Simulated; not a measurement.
# Pd2Cu2Se10Cs2, a composed functional: a self-consistent calculation at fixed positions

Program: an electronic-structure code (development build), plane waves with its own PAW datasets. The cell is a known structure type with other elements put in, then strained and with its atoms displaced. It was generated, and needn't be a real material.

## Input

Lengths are in Å, energies in eV and positions fractional. Keys for the starting density, mixing and convergence are left out.

```yaml
crystal:
  lattice:
    - [6.249106, -0.076985, -0.134678]
    - [-0.091055, 7.387686, 0.081372]
    - [-2.127168, 0.120801, 9.000496]
  atoms:
    - { symbol: Pd, position: [0.497454, 0.987361, 0.502606] }
    - { symbol: Pd, position: [0.511982, 0.508025, 0.498934] }
    - { symbol: Cu, position: [0.124044, 0.261745, 0.611406] }
    - { symbol: Cu, position: [0.897307, 0.736754, 0.396629] }
    - { symbol: Se, position: [0.729896, 0.248753, 0.637395] }
    - { symbol: Se, position: [0.265685, 0.736392, 0.3729] }
    - { symbol: Se, position: [0.723004, 0.257911, 0.905012] }
    - { symbol: Se, position: [0.265866, 0.74773, 0.10804] }
    - { symbol: Se, position: [0.02865, 0.747459, 0.664834] }
    - { symbol: Se, position: [0.978052, 0.253824, 0.341616] }
    - { symbol: Se, position: [0.309475, 0.988995, 0.718039] }
    - { symbol: Se, position: [0.682864, 0.483283, 0.266678] }
    - { symbol: Se, position: [0.707934, 0.014981, 0.288605] }
    - { symbol: Se, position: [0.321944, 0.495876, 0.723901] }
    - { symbol: Cs, position: [0.243621, 0.236814, 0.034271] }
    - { symbol: Cs, position: [0.730789, 0.753962, 0.964104] }
kpoints:
  mp_grid: { grid: [3, 3, 2], shift: [0.5, 0.5, 0.0] }
magnetization:
  spin_polarized: false
scf:
  occupations: { method: fermi_dirac }
  lower_state_search: "off"
hamiltonian:
  pseudopotentials: { kind: paw }
  xc: { exchange: b88, correlation: none }
basis:
  ecutwfc: 420
```

## Result

- Free energy: -92618.7793 eV per cell, -5788.6737 eV per atom (its zero depends on the PAW datasets)
- Energy extrapolated to zero smearing: -92618.7720 eV per cell
- Valence electrons: 252
- k-points at the start of the run: 10
- Spin: not polarised

Electrons near each atom are the smooth valence density's integral over a sphere (radii in Å: Pd 1.40, Cu 1.40, Se 1.40, Cs 1.40). The spheres may overlap, only waves up to 11 Å⁻¹ are summed, and the values aren't ionic charges.

| Atom | Electrons |
|---|---|
| Pd 1 | 17.25 |
| Pd 2 | 17.28 |
| Cu 3 | 18.74 |
| Cu 4 | 18.64 |
| Se 5 | 15.02 |
| Se 6 | 15.16 |
| Se 7 | 14.92 |
| Se 8 | 14.92 |
| Se 9 | 14.95 |
| Se 10 | 15.00 |
| Se 11 | 15.01 |
| Se 12 | 14.95 |
| Se 13 | 15.00 |
| Se 14 | 15.03 |
| Cs 15 | 6.74 |
| Cs 16 | 6.71 |

Long-wave Fourier components of the smooth valence density, as its integral over the cell times exp(-iG·r), in electrons:

| h k l | d, Å | Re | Im |
|---|---|---|---|
| 0 0 1 | 8.951 | -70.2 | 0.96 |
| 0 1 0 | 7.385 | -4.78 | -0.15 |
| 1 0 0 | 6.050 | -5.88 | -0.97 |
| 0 1 1 | 5.756 | 30.1 | -1.79 |
| 1 0 -1 | 5.721 | -31.1 | 4.82 |
| 0 1 -1 | 5.638 | -28.5 | -4.33 |
| 1 -1 0 | 4.724 | -26.9 | -1.15 |
| 1 1 0 | 4.637 | 27.9 | 0.08 |
| 1 -1 -1 | 4.593 | -15.4 | -4.14 |
| 1 0 1 | 4.515 | 25.8 | -1.42 |
| 0 0 2 | 4.476 | -9.35 | -1.11 |
| 1 1 -1 | 4.456 | 18.4 | 3.60 |
| 1 0 -2 | 4.126 | 26.8 | -0.42 |
| 0 1 2 | 3.864 | -11.0 | 3.71 |

This state isn't known to be the ground state.
